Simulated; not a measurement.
# Cd2Br4, a composed functional: a self-consistent calculation at fixed positions

Program: an electronic-structure code (development build), plane waves with its own PAW datasets. The cell is a known structure type with other elements put in, at an estimated volume, with no exact symmetry. It was generated, and needn't be a real material.

## Input

Lengths are in Å, energies in eV and positions fractional. Keys for the starting density, mixing and convergence are left out.

```yaml
crystal:
  lattice:
    - [5.92162367, 3.3484242, 0.09102455]
    - [-2.03167528, 3.44853782, -0.01704036]
    - [2.05900434, 1.13429317, 6.49632808]
  atoms:
    - { symbol: Cd, position: [0.995407, 0.011538, 0.99023] }
    - { symbol: Cd, position: [0.529881, 0.495276, 0.997518] }
    - { symbol: Br, position: [0.255626, 0.518246, 0.73347] }
    - { symbol: Br, position: [0.732359, 0.015194, 0.761677] }
    - { symbol: Br, position: [0.24035, 0.00471, 0.268846] }
    - { symbol: Br, position: [0.743199, 0.508384, 0.265059] }
kpoints:
  mp_grid: { grid: [3, 5, 3], shift: [0.5, 0.0, 0.0] }
magnetization:
  spin_polarized: false
scf:
  occupations: { method: fermi_dirac, width: 0.1368 }
  lower_state_search: "off"
hamiltonian:
  pseudopotentials: { kind: paw }
  xc: { exchange: { b88: 0.85, rpbe: 0.15 }, correlation: pbe }
basis:
  ecutwfc: 420
```

## Result

- Free energy: -27724.5494 eV per cell, -4620.7582 eV per atom (its zero depends on the PAW datasets)
- Energy extrapolated to zero smearing: -27724.5494 eV per cell
- Valence electrons: 68
- k-points at the start of the run: 23
- Spin: not polarised

Electrons near each atom are the smooth valence density's integral over a sphere (radii in Å: Cd 1.40, Br 1.40). The spheres may overlap, only waves up to 11 Å⁻¹ are summed, and the values aren't ionic charges.

| Atom | Electrons |
|---|---|
| Cd 1 | 18.51 |
| Cd 2 | 18.59 |
| Br 3 | 6.04 |
| Br 4 | 6.12 |
| Br 5 | 6.02 |
| Br 6 | 6.06 |

Long-wave Fourier components of the smooth valence density, as its integral over the cell times exp(-iG·r), in electrons:

| h k l | d, Å | Re | Im |
|---|---|---|---|
| 0 0 1 | 6.464 | 34.5 | 1.32 |
| 1 0 0 | 6.365 | -0.42 | 3.72 |
| 1 0 1 | 5.637 | 0.19 | 4.78 |
| 0 1 0 | 4.002 | -0.02 | -1.42 |
| 1 0 -1 | 3.900 | 0.21 | 4.15 |
| 0 1 -1 | 3.415 | 0.39 | -2.20 |
| 1 -1 0 | 3.409 | 28.1 | -1.71 |
| 1 0 2 | 3.408 | -0.61 | 4.41 |
| 0 1 1 | 3.390 | 0.55 | -0.88 |
| 1 1 0 | 3.367 | 29.1 | -2.93 |
| 2 0 1 | 3.364 | 28.3 | -3.30 |
| 1 -1 1 | 3.293 | 14.6 | -1.53 |
| 1 1 1 | 3.234 | 15.0 | -0.78 |
| 0 0 2 | 3.232 | 15.2 | 3.36 |

This state isn't known to be the ground state.
